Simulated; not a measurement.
# In3Rh3Dy3, PBE: a self-consistent calculation at fixed positions

Program: an electronic-structure code (development build), plane waves with its own PAW datasets. The cell is disordered. It was generated, and needn't be a real material.

## Input

Lengths are in Å, energies in eV and positions fractional. Keys for the starting density, mixing and convergence are left out.

```yaml
crystal:
  lattice:
    - [5.657682, 0.488044, 0.016649]
    - [-0.768504, 5.195873, 0.214009]
    - [-0.443377, -0.138728, 6.333745]
  atoms:
    - { symbol: In, position: [0.388607, 0.757382, 0.779987] }
    - { symbol: In, position: [0.577221, 0.198906, 0.708044] }
    - { symbol: In, position: [0.677761, 0.627308, 0.521993] }
    - { symbol: Rh, position: [0.689972, 0.942753, 0.072117] }
    - { symbol: Rh, position: [0.131141, 0.011694, 0.001553] }
    - { symbol: Rh, position: [0.873274, 0.222886, 0.416014] }
    - { symbol: Dy, position: [0.137482, 0.703941, 0.37781] }
    - { symbol: Dy, position: [0.495783, 0.422001, 0.128882] }
    - { symbol: Dy, position: [0.96402, 0.501952, 0.896314] }
kpoints:
  mp_grid: { grid: [3, 4, 3], shift: [0.5, 0.5, 0.0] }
magnetization:
  spin_polarized: false
scf:
  occupations: { method: fermi_dirac }
  lower_state_search: "off"
hamiltonian:
  pseudopotentials: { kind: paw }
  xc: pbe
basis:
  ecutwfc: 420
```

## Result

- Free energy: -67805.9145 eV per cell, -7533.9905 eV per atom (its zero depends on the PAW datasets)
- Energy extrapolated to zero smearing: -67804.7914 eV per cell
- Valence electrons: 150
- k-points at the start of the run: 18
- Spin: not polarised

Electrons near each atom are the smooth valence density's integral over a sphere (radii in Å: In 1.40, Rh 1.40, Dy 1.40). The spheres may overlap, only waves up to 11 Å⁻¹ are summed, and the values aren't ionic charges.

| Atom | Electrons |
|---|---|
| In 1 | 12.06 |
| In 2 | 11.83 |
| In 3 | 11.94 |
| Rh 4 | 16.29 |
| Rh 5 | 16.25 |
| Rh 6 | 16.23 |
| Dy 7 | 18.05 |
| Dy 8 | 18.15 |
| Dy 9 | 18.13 |

Long-wave Fourier components of the smooth valence density, as its integral over the cell times exp(-iG·r), in electrons:

| h k l | d, Å | Re | Im |
|---|---|---|---|
| 0 0 1 | 6.334 | 17.3 | -5.33 |
| 1 0 0 | 5.656 | 2.96 | 11.8 |
| 0 1 0 | 5.245 | -9.33 | 6.27 |
| 1 0 -1 | 4.366 | -4.62 | -1.61 |
| 0 1 1 | 4.091 | 8.65 | -4.17 |
| 1 0 1 | 4.085 | -4.09 | -11.9 |
| 0 1 -1 | 3.991 | 11.1 | -2.64 |
| 1 -1 0 | 3.964 | -17.4 | -4.20 |
| 1 1 0 | 3.738 | 19.9 | 1.82 |
| 1 -1 -1 | 3.464 | 10.7 | 11.9 |
| 1 -1 1 | 3.265 | 17.0 | -17.9 |
| 1 1 -1 | 3.257 | -26.4 | 19.9 |
| 1 1 1 | 3.183 | 2.03 | -14.1 |
| 0 0 2 | 3.167 | 20.4 | 10.2 |

This state isn't known to be the ground state.
